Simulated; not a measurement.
# GdSi6, r2SCAN: a self-consistent calculation at fixed positions

Program: an electronic-structure code (development build), plane waves with its own PAW datasets. The cell is a known structure type with other elements put in, at an estimated volume. It was generated, and needn't be a real material.

## Input

Lengths are in Å, energies in eV and positions fractional. Keys for the starting density, mixing and convergence are left out.

```yaml
crystal:
  lattice:
    - [5.04581583, 0.0, 0.0]
    - [0.0, 5.04581583, 0.0]
    - [0.0, 0.0, 5.04581583]
  atoms:
    - { symbol: Gd, position: [0.0, 0.0, 0.0] }
    - { symbol: Si, position: [0.2043, 0.5, 0.5] }
    - { symbol: Si, position: [0.5, 0.2043, 0.5] }
    - { symbol: Si, position: [0.7957, 0.5, 0.5] }
    - { symbol: Si, position: [0.5, 0.7957, 0.5] }
    - { symbol: Si, position: [0.5, 0.5, 0.2043] }
    - { symbol: Si, position: [0.5, 0.5, 0.7957] }
kpoints:
  mp_grid: { grid: [4, 4, 4], shift: [0.5, 0.5, 0.5] }
magnetization:
  spin_polarized: true
scf:
  occupations: { method: fermi_dirac, width: 0.0249 }
hamiltonian:
  pseudopotentials: { kind: paw }
  xc: r2scan
basis:
  ecutwfc: 500
```

## Result

- Free energy: -13168.6575 eV per cell, -1881.2368 eV per atom (its zero depends on the PAW datasets)
- Energy extrapolated to zero smearing: -13168.6532 eV per cell
- Valence electrons: 42
- k-points at the start of the run: 4
- Spin: collinear
- Total spin moment of the cell: about 6.8 μB

Electrons near each atom are the smooth valence density's integral over a sphere (radii in Å: Gd 1.40, Si 1.40). The spheres may overlap, only waves up to 11 Å⁻¹ are summed, and the values aren't ionic charges. The spin moments are the program's own, from other spheres that don't overlap.

| Atom | Electrons | Spin moment, μB |
|---|---|---|
| Gd 1 | 15.47 | 7.09 |
| Si 2 | 4.72 | -0.02 |
| Si 3 | 4.72 | -0.02 |
| Si 4 | 4.72 | -0.02 |
| Si 5 | 4.72 | -0.02 |
| Si 6 | 4.72 | -0.02 |
| Si 7 | 4.72 | -0.02 |

Long-wave Fourier components of the smooth valence density, as its integral over the cell times exp(-iG·r), in electrons:

| h k l | d, Å | Re | Im |
|---|---|---|---|
| 0 0 1 | 5.046 | 5.18 | 0.00 |
| 0 1 0 | 5.046 | 5.18 | 0.00 |
| 1 0 0 | 5.046 | 5.18 | 0.00 |
| 0 1 1 | 3.568 | 13.2 | 0.00 |
| 0 1 -1 | 3.568 | 13.2 | 0.00 |
| 1 0 1 | 3.568 | 13.2 | 0.00 |
| 1 0 -1 | 3.568 | 13.2 | 0.00 |
| 1 1 0 | 3.568 | 13.2 | 0.00 |
| 1 -1 0 | 3.568 | 13.2 | 0.00 |
| 1 1 1 | 2.913 | 11.6 | 0.00 |
| 1 1 -1 | 2.913 | 11.6 | 0.00 |
| 1 -1 1 | 2.913 | 11.6 | 0.00 |
| 1 -1 -1 | 2.913 | 11.6 | 0.00 |
| 0 0 2 | 2.523 | 10.4 | 0.00 |

This state isn't known to be the ground state.
